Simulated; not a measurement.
# LuAl8Fe4, PBE: a self-consistent calculation at fixed positions

Program: an electronic-structure code (development build), plane waves with its own PAW datasets. The cell is disordered. It was generated, and needn't be a real material.

## Input

Lengths are in Å, energies in eV and positions fractional. Keys for the starting density, mixing and convergence are left out.

```yaml
crystal:
  lattice:
    - [5.830181, -0.34347, -1.570885]
    - [0.4976, 6.957075, 0.351322]
    - [-0.329548, -0.769665, 4.942968]
  atoms:
    - { symbol: Lu, position: [0.488767, 0.172968, 0.533368] }
    - { symbol: Al, position: [0.519007, 0.799677, 0.690527] }
    - { symbol: Al, position: [0.878278, 0.530284, 0.836814] }
    - { symbol: Al, position: [0.314367, 0.022439, 0.919667] }
    - { symbol: Al, position: [0.475003, 0.53153, 0.336734] }
    - { symbol: Al, position: [0.272171, 0.627638, 0.880814] }
    - { symbol: Al, position: [0.120054, 0.743686, 0.427323] }
    - { symbol: Al, position: [0.575697, 0.8363, 0.237934] }
    - { symbol: Al, position: [0.974307, 0.2077, 0.788602] }
    - { symbol: Fe, position: [0.935508, 0.872562, 0.855521] }
    - { symbol: Fe, position: [0.988418, 0.059645, 0.329828] }
    - { symbol: Fe, position: [0.095447, 0.400517, 0.317887] }
    - { symbol: Fe, position: [0.677483, 0.288697, 0.120692] }
kpoints:
  mp_grid: { grid: [3, 3, 4], shift: [0.0, 0.0, 0.0] }
magnetization:
  spin_polarized: false
scf:
  occupations: { method: fermi_dirac }
  lower_state_search: "off"
hamiltonian:
  pseudopotentials: { kind: paw }
  xc: pbe
basis:
  ecutwfc: 420
```

## Result

- Free energy: -36947.7580 eV per cell, -2842.1352 eV per atom (its zero depends on the PAW datasets)
- Energy extrapolated to zero smearing: -36947.5009 eV per cell
- Valence electrons: 113
- k-points at the start of the run: 19
- Spin: not polarised

Electrons near each atom are the smooth valence density's integral over a sphere (radii in Å: Lu 1.40, Al 1.40, Fe 1.40). The spheres may overlap, only waves up to 11 Å⁻¹ are summed, and the values aren't ionic charges.

| Atom | Electrons |
|---|---|
| Lu 1 | 23.14 |
| Al 2 | 2.85 |
| Al 3 | 2.33 |
| Al 4 | 2.57 |
| Al 5 | 2.64 |
| Al 6 | 2.55 |
| Al 7 | 2.45 |
| Al 8 | 2.49 |
| Al 9 | 2.44 |
| Fe 10 | 15.86 |
| Fe 11 | 15.72 |
| Fe 12 | 15.76 |
| Fe 13 | 15.60 |

Long-wave Fourier components of the smooth valence density, as its integral over the cell times exp(-iG·r), in electrons:

| h k l | d, Å | Re | Im |
|---|---|---|---|
| 0 1 0 | 6.938 | 17.9 | -32.0 |
| 1 0 0 | 5.745 | 9.30 | 7.40 |
| 0 0 1 | 4.734 | -13.3 | -16.4 |
| 1 -1 0 | 4.506 | -0.59 | -11.8 |
| 1 0 -1 | 4.388 | 14.0 | 25.4 |
| 1 1 0 | 4.348 | 7.03 | 25.1 |
| 0 1 -1 | 4.136 | 16.2 | 7.55 |
| 1 1 -1 | 3.846 | 32.6 | 0.94 |
| 0 1 1 | 3.718 | -28.7 | 27.8 |
| 1 -1 -1 | 3.585 | -13.9 | -6.38 |
| 0 2 0 | 3.469 | -9.22 | 5.19 |
| 1 0 1 | 3.196 | 9.49 | 4.39 |
| 1 -2 0 | 3.019 | 29.3 | -32.8 |
| 1 -1 1 | 3.016 | 18.9 | 6.85 |

This state isn't known to be the ground state.
